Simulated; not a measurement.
# La2Ag2K2O6, a composed functional: a self-consistent calculation at fixed positions

Program: an electronic-structure code (development build), plane waves with its own PAW datasets. The cell is a known structure type with other elements put in, at an estimated volume. It was generated, and needn't be a real material.

## Input

Lengths are in Å, energies in eV and positions fractional. Keys for the starting density, mixing and convergence are left out.

```yaml
crystal:
  lattice:
    - [0.0, 3.997347, 0.0]
    - [6.734085, -1.998674, 0.0]
    - [2.013634, 0.0, -7.19071]
  atoms:
    - { symbol: La, position: [0.65026, 0.30052, 0.91728] }
    - { symbol: La, position: [0.34974, 0.69948, 0.08272] }
    - { symbol: Ag, position: [0.00608, 0.01216, 0.22541] }
    - { symbol: Ag, position: [0.99392, 0.98784, 0.77459] }
    - { symbol: K, position: [0.35744, 0.71488, 0.5652] }
    - { symbol: K, position: [0.64256, 0.28512, 0.4348] }
    - { symbol: O, position: [0.8345, 0.669, 0.8642] }
    - { symbol: O, position: [0.1655, 0.331, 0.1358] }
    - { symbol: O, position: [0.4941, 0.9882, 0.797] }
    - { symbol: O, position: [0.5059, 0.0118, 0.203] }
    - { symbol: O, position: [0.151, 0.302, 0.7138] }
    - { symbol: O, position: [0.849, 0.698, 0.2862] }
kpoints:
  mp_grid: { grid: [5, 3, 3], shift: [0.5, 0.0, 0.0] }
magnetization:
  spin_polarized: false
scf:
  occupations: { method: fermi_dirac, width: 0.0156 }
  lower_state_search: "off"
hamiltonian:
  pseudopotentials: { kind: paw }
  xc:
    exchange: { pbe: { weight: 1.0, kappa: 0.876, mu: 0.2452 } }
    correlation: { pbe: { weight: 1.0, beta: 0.0671 } }
basis:
  ecutwfc: 420
```

## Result

- Free energy: -34291.9207 eV per cell, -2857.6601 eV per atom (its zero depends on the PAW datasets)
- Energy extrapolated to zero smearing: -34291.9164 eV per cell
- Valence electrons: 114
- k-points at the start of the run: 23
- Spin: not polarised

Electrons near each atom are the smooth valence density's integral over a sphere (radii in Å: La 1.40, Ag 1.40, K 1.40, O 0.95). The spheres may overlap, only waves up to 11 Å⁻¹ are summed, and the values aren't ionic charges.

| Atom | Electrons |
|---|---|
| La 1 | 8.27 |
| La 2 | 8.27 |
| Ag 3 | 18.58 |
| Ag 4 | 18.58 |
| K 5 | 7.88 |
| K 6 | 7.88 |
| O 7 | 5.65 |
| O 8 | 5.65 |
| O 9 | 5.72 |
| O 10 | 5.72 |
| O 11 | 5.63 |
| O 12 | 5.63 |

Long-wave Fourier components of the smooth valence density, as its integral over the cell times exp(-iG·r), in electrons:

| h k l | d, Å | Re | Im |
|---|---|---|---|
| 0 0 1 | 7.191 | 14.8 | 0.00 |
| 0 1 0 | 6.485 | 27.6 | 0.00 |
| 0 1 1 | 5.630 | 5.72 | 0.00 |
| 0 1 -1 | 4.276 | 3.45 | 0.00 |
| 1 0 0 | 3.820 | 15.6 | 0.00 |
| 1 -1 0 | 3.820 | 15.6 | 0.00 |
| 0 0 2 | 3.595 | -32.1 | 0.00 |
| 0 1 2 | 3.580 | -31.7 | 0.00 |
| 1 0 1 | 3.490 | 4.98 | 0.00 |
| 1 -1 -1 | 3.490 | 4.98 | 0.00 |
| 0 2 1 | 3.309 | 1.93 | 0.00 |
| 1 0 -1 | 3.268 | 4.36 | 0.00 |
| 1 -1 1 | 3.268 | 4.36 | 0.00 |
| 0 2 0 | 3.242 | 5.64 | 0.00 |

This state isn't known to be the ground state.
